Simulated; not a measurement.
# Pd12Sc4, a composed functional: a self-consistent calculation at fixed positions

Program: an electronic-structure code (development build), plane waves with its own PAW datasets. The cell is a known structure type with other elements put in, at an estimated volume. It was generated, and needn't be a real material.

## Input

Lengths are in Å, energies in eV and positions fractional. Keys for the starting density, mixing and convergence are left out.

```yaml
crystal:
  lattice:
    - [2.827121, 4.896715, 0.0]
    - [-2.827121, 4.896715, 0.0]
    - [0.0, 0.0, 9.289328]
  atoms:
    - { symbol: Pd, position: [0.5, 0.5, 0.0] }
    - { symbol: Pd, position: [0.5, 0.0, 0.5] }
    - { symbol: Pd, position: [0.0, 0.5, 0.0] }
    - { symbol: Pd, position: [0.5, 0.5, 0.5] }
    - { symbol: Pd, position: [0.5, 0.0, 0.0] }
    - { symbol: Pd, position: [0.0, 0.5, 0.5] }
    - { symbol: Pd, position: [0.833, 0.833, 0.25] }
    - { symbol: Pd, position: [0.167, 0.666, 0.75] }
    - { symbol: Pd, position: [0.334, 0.833, 0.25] }
    - { symbol: Pd, position: [0.167, 0.167, 0.75] }
    - { symbol: Pd, position: [0.833, 0.334, 0.25] }
    - { symbol: Pd, position: [0.666, 0.167, 0.75] }
    - { symbol: Sc, position: [0.3333, 0.3334, 0.25] }
    - { symbol: Sc, position: [0.6666, 0.6667, 0.75] }
    - { symbol: Sc, position: [0.0, 0.0, 0.0] }
    - { symbol: Sc, position: [0.0, 0.0, 0.5] }
kpoints:
  mp_grid: { grid: [4, 4, 2], shift: [0.0, 0.0, 0.5] }
magnetization:
  spin_polarized: false
scf:
  occupations: { method: fermi_dirac }
  lower_state_search: "off"
hamiltonian:
  pseudopotentials: { kind: paw }
  xc: { exchange: r2scan, correlation: pbesol }
basis:
  ecutwfc: 500
```

## Result

- Free energy: -92517.6856 eV per cell, -5782.3554 eV per atom (its zero depends on the PAW datasets)
- Energy extrapolated to zero smearing: -92517.5392 eV per cell
- Valence electrons: 260
- k-points at the start of the run: 7
- Spin: not polarised

Electrons near each atom are the smooth valence density's integral over a sphere (radii in Å: Pd 1.40, Sc 1.40). The spheres may overlap, only waves up to 11 Å⁻¹ are summed, and the values aren't ionic charges.

| Atom | Electrons |
|---|---|
| Pd 1 | 17.42 |
| Pd 2 | 17.42 |
| Pd 3 | 17.42 |
| Pd 4 | 17.42 |
| Pd 5 | 17.42 |
| Pd 6 | 17.42 |
| Pd 7 | 17.42 |
| Pd 8 | 17.42 |
| Pd 9 | 17.42 |
| Pd 10 | 17.42 |
| Pd 11 | 17.42 |
| Pd 12 | 17.42 |
| Sc 13 | 9.58 |
| Sc 14 | 9.58 |
| Sc 15 | 9.58 |
| Sc 16 | 9.58 |

Long-wave Fourier components of the smooth valence density, as the integral over the cell of the density times exp(-iG·r), in electrons:

| h k l | d, Å | Re | Im |
|---|---|---|---|
| 0 1 0 | 4.897 | -6.79 | 0.00 |
| 1 0 0 | 4.897 | -6.79 | 0.00 |
| 1 1 0 | 4.897 | -6.78 | 0.00 |
| 0 1 1 | 4.332 | 11.3 | 0.00 |
| 0 1 -1 | 4.332 | -11.3 | 0.00 |
| 1 0 1 | 4.332 | 11.3 | 0.00 |
| 1 0 -1 | 4.332 | -11.3 | 0.00 |
| 1 1 1 | 4.332 | -11.3 | 0.00 |
| 1 1 -1 | 4.332 | 11.3 | 0.00 |
| 0 1 2 | 3.370 | -17.5 | 0.00 |
| 0 1 -2 | 3.370 | -17.5 | 0.00 |
| 1 0 2 | 3.370 | -17.5 | 0.00 |
| 1 0 -2 | 3.370 | -17.5 | 0.00 |
| 1 1 2 | 3.370 | -17.5 | 0.00 |

This state isn't known to be the ground state.
